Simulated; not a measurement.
# Mn2Se4Cs4, PBE: a self-consistent calculation at fixed positions

Program: an electronic-structure code (development build), plane waves with its own PAW datasets. The cell is a known structure type with other elements put in, at an estimated volume. It was generated, and needn't be a real material.

## Input

Lengths are in Å, energies in eV and positions fractional. Keys for the starting density, mixing and convergence are left out.

```yaml
crystal:
  lattice:
    - [0.0, 0.0, 6.523977]
    - [7.719124, 0.0, 0.0]
    - [3.859562, 7.008647, -3.261989]
  atoms:
    - { symbol: Mn, position: [0.25, 0.0, 0.0] }
    - { symbol: Mn, position: [0.75, 0.0, 0.0] }
    - { symbol: Se, position: [0.9047, 0.2732, 0.8094] }
    - { symbol: Se, position: [0.0953, 0.7268, 0.1906] }
    - { symbol: Se, position: [0.5953, 0.0826, 0.1906] }
    - { symbol: Se, position: [0.4047, 0.9174, 0.8094] }
    - { symbol: Cs, position: [0.1504, 0.1924, 0.3008] }
    - { symbol: Cs, position: [0.8496, 0.8076, 0.6992] }
    - { symbol: Cs, position: [0.3496, 0.4932, 0.6992] }
    - { symbol: Cs, position: [0.6504, 0.5068, 0.3008] }
kpoints:
  mp_grid: { grid: [3, 3, 3], shift: [0.0, 0.0, 0.5] }
magnetization:
  spin_polarized: false
scf:
  occupations: { method: methfessel_paxton, width: 0.1871 }
  lower_state_search: "off"
hamiltonian:
  pseudopotentials: { kind: paw }
  xc: pbe
basis:
  ecutwfc: 420
```

## Result

- Free energy: -52362.3401 eV per cell, -5236.2340 eV per atom (its zero depends on the PAW datasets)
- Energy extrapolated to zero smearing: -52362.3417 eV per cell
- Valence electrons: 130
- k-points at the start of the run: 8
- Spin: not polarised

Electrons near each atom are the smooth valence density's integral over a sphere (radii in Å: Mn 1.40, Se 1.40, Cs 1.40). The spheres may overlap, only waves up to 11 Å⁻¹ are summed, and the values aren't ionic charges.

| Atom | Electrons |
|---|---|
| Mn 1 | 14.30 |
| Mn 2 | 14.30 |
| Se 3 | 15.04 |
| Se 4 | 15.04 |
| Se 5 | 15.04 |
| Se 6 | 15.04 |
| Cs 7 | 6.71 |
| Cs 8 | 6.71 |
| Cs 9 | 6.71 |
| Cs 10 | 6.71 |

Long-wave Fourier components of the smooth valence density, as its integral over the cell times exp(-iG·r), in electrons:

| h k l | d, Å | Re | Im |
|---|---|---|---|
| 0 0 1 | 7.009 | 40.7 | 0.00 |
| 0 1 0 | 6.762 | 40.1 | 0.00 |
| 0 1 1 | 6.762 | 40.1 | 0.00 |
| 1 1 1 | 4.061 | 28.0 | 0.00 |
| 1 1 -1 | 4.061 | -28.0 | 0.00 |
| 1 -1 0 | 4.061 | -28.0 | 0.00 |
| 1 -1 -2 | 4.061 | 28.0 | 0.00 |
| 0 1 2 | 3.997 | 28.5 | 0.00 |
| 0 1 -1 | 3.997 | 28.5 | 0.00 |
| 0 2 1 | 3.860 | -14.7 | 0.00 |
| 0 0 2 | 3.504 | -25.4 | 0.00 |
| 0 2 0 | 3.381 | 13.2 | 0.00 |
| 0 2 2 | 3.381 | 13.2 | 0.00 |
| 2 0 -1 | 3.262 | 38.2 | 0.00 |

This state isn't known to be the ground state.
